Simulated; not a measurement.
# BaAg5, LDA with spin-orbit coupling: a self-consistent calculation at fixed positions

Program: an electronic-structure code (development build), plane waves with its own PAW datasets. The cell is strained, with displaced atoms. It was generated, and needn't be a real material.

## Input

Lengths are in Å, energies in eV and positions fractional. Keys for the starting density, mixing and convergence are left out.

```yaml
crystal:
  lattice:
    - [5.656097, -0.003224, -0.00421]
    - [-2.83084, 4.902168, -8.2e-05]
    - [-0.003346, -0.002007, 4.498402]
  atoms:
    - { symbol: Ba, position: [0.016838, 0.010287, 0.98572] }
    - { symbol: Ag, position: [0.332185, 0.659116, 0.980806] }
    - { symbol: Ag, position: [0.665034, 0.335562, 0.97203] }
    - { symbol: Ag, position: [0.504909, 0.02043, 0.524077] }
    - { symbol: Ag, position: [0.482056, 0.51383, 0.496991] }
    - { symbol: Ag, position: [0.993641, 0.506198, 0.470733] }
kpoints:
  mp_grid: { grid: [4, 4, 4], shift: [0.5, 0.0, 0.0] }
magnetization:
  noncollinear: true
  spin_orbit: true
scf:
  occupations: { method: cold, width: 0.0126 }
hamiltonian:
  pseudopotentials: { kind: paw_fr }
  xc: lda
basis:
  ecutwfc: 420
```

## Result

- Free energy: -43087.0838 eV per cell, -7181.1806 eV per atom (its zero depends on the PAW datasets)
- Energy extrapolated to zero smearing: -43087.0837 eV per cell
- Valence electrons: 105
- k-points at the start of the run: 32
- Spin: spinor wavefunctions, with every site's spin moment under 0.01 μB

Electrons near each atom are the smooth valence density's integral over a sphere (radii in Å: Ba 1.40, Ag 1.40). The spheres may overlap, only waves up to 11 Å⁻¹ are summed, and the values aren't ionic charges.

| Atom | Electrons |
|---|---|
| Ba 1 | 7.38 |
| Ag 2 | 18.21 |
| Ag 3 | 18.21 |
| Ag 4 | 18.19 |
| Ag 5 | 18.19 |
| Ag 6 | 18.18 |

Long-wave Fourier components of the smooth valence density, as the integral over the cell of the density times exp(-iG·r), in electrons:

| h k l | d, Å | Re | Im |
|---|---|---|---|
| 1 -1 0 | 4.901 | -25.2 | 0.22 |
| 0 1 0 | 4.901 | -26.9 | -0.74 |
| 1 0 0 | 4.896 | -25.9 | -1.49 |
| 0 0 1 | 4.498 | -9.65 | 4.35 |
| 1 -1 -1 | 3.316 | 4.03 | 1.04 |
| 1 0 -1 | 3.316 | 4.70 | 5.84 |
| 0 1 -1 | 3.315 | 2.40 | -3.40 |
| 1 -1 1 | 3.313 | 5.43 | -1.63 |
| 0 1 1 | 3.312 | 4.52 | 2.64 |
| 1 0 1 | 3.310 | 3.54 | -5.95 |
| 1 -2 0 | 2.830 | 15.7 | -5.22 |
| 2 -1 0 | 2.828 | 15.6 | -4.74 |
| 1 1 0 | 2.828 | 15.1 | 2.32 |
| 2 -2 0 | 2.451 | 20.9 | 7.84 |

This state isn't known to be the ground state.
